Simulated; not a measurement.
# H4, r2SCAN: a self-consistent calculation at fixed positions

Program: an electronic-structure code (development build), plane waves with its own PAW datasets. The cell is a known structure type with other elements put in, at an estimated volume, with no exact symmetry. It was generated, and needn't be a real material.

## Input

Lengths are in Å, energies in eV and positions fractional. Keys for the starting density, mixing and convergence are left out.

```yaml
crystal:
  lattice:
    - [1.05518576, 1.82496787, -0.00612698]
    - [-1.05029097, 1.82214241, -0.006238]
    - [0.00035706, -0.0231187, 6.74877333]
  atoms:
    - { symbol: H, position: [0.029856, 0.016654, 0.003026] }
    - { symbol: H, position: [0.023358, 0.947973, 0.494313] }
    - { symbol: H, position: [0.336309, 0.33854, 0.753038] }
    - { symbol: H, position: [0.702201, 0.655253, 0.248103] }
kpoints:
  mp_grid: { grid: [10, 10, 3], shift: [0.0, 0.0, 0.5] }
magnetization:
  spin_polarized: false
scf:
  occupations: { method: fermi_dirac }
  lower_state_search: "off"
hamiltonian:
  pseudopotentials: { kind: paw }
  xc: r2scan
basis:
  ecutwfc: 500
```

## Result

- Free energy: -56.5162 eV per cell, -14.1291 eV per atom (its zero depends on the PAW datasets)
- Energy extrapolated to zero smearing: -56.5022 eV per cell
- Valence electrons: 4
- k-points at the start of the run: 152
- Spin: not polarised

Electrons near each atom are the smooth valence density's integral over a sphere (radii in Å: H 0.66). The spheres may overlap, only waves up to 11 Å⁻¹ are summed, and the values aren't ionic charges.

| Atom | Electrons |
|---|---|
| H 1 | 0.41 |
| H 2 | 0.41 |
| H 3 | 0.41 |
| H 4 | 0.41 |

Long-wave Fourier components of the smooth valence density, as its integral over the cell times exp(-iG·r), in electrons:

| h k l | d, Å | Re | Im |
|---|---|---|---|
| 0 0 1 | 6.749 | 0.03 | -0.05 |
| 0 0 2 | 3.374 | 0.00 | 0.03 |
| 0 0 3 | 2.250 | -0.04 | -0.07 |
| 1 0 0 | 1.825 | 0.29 | -0.06 |
| 1 1 0 | 1.823 | 0.21 | 0.00 |
| 0 1 0 | 1.821 | 0.21 | 0.05 |
| 1 0 -1 | 1.764 | -0.41 | 0.05 |
| 1 1 -1 | 1.763 | 0.37 | -0.13 |
| 1 0 1 | 1.761 | 0.40 | -0.07 |
| 0 1 -1 | 1.760 | -0.37 | -0.09 |
| 1 1 1 | 1.757 | -0.38 | -0.08 |
| 0 1 1 | 1.757 | 0.38 | -0.10 |
| 0 0 4 | 1.687 | 0.78 | 0.01 |
| 1 1 -2 | 1.609 | 0.55 | -0.04 |

This state isn't known to be the ground state.
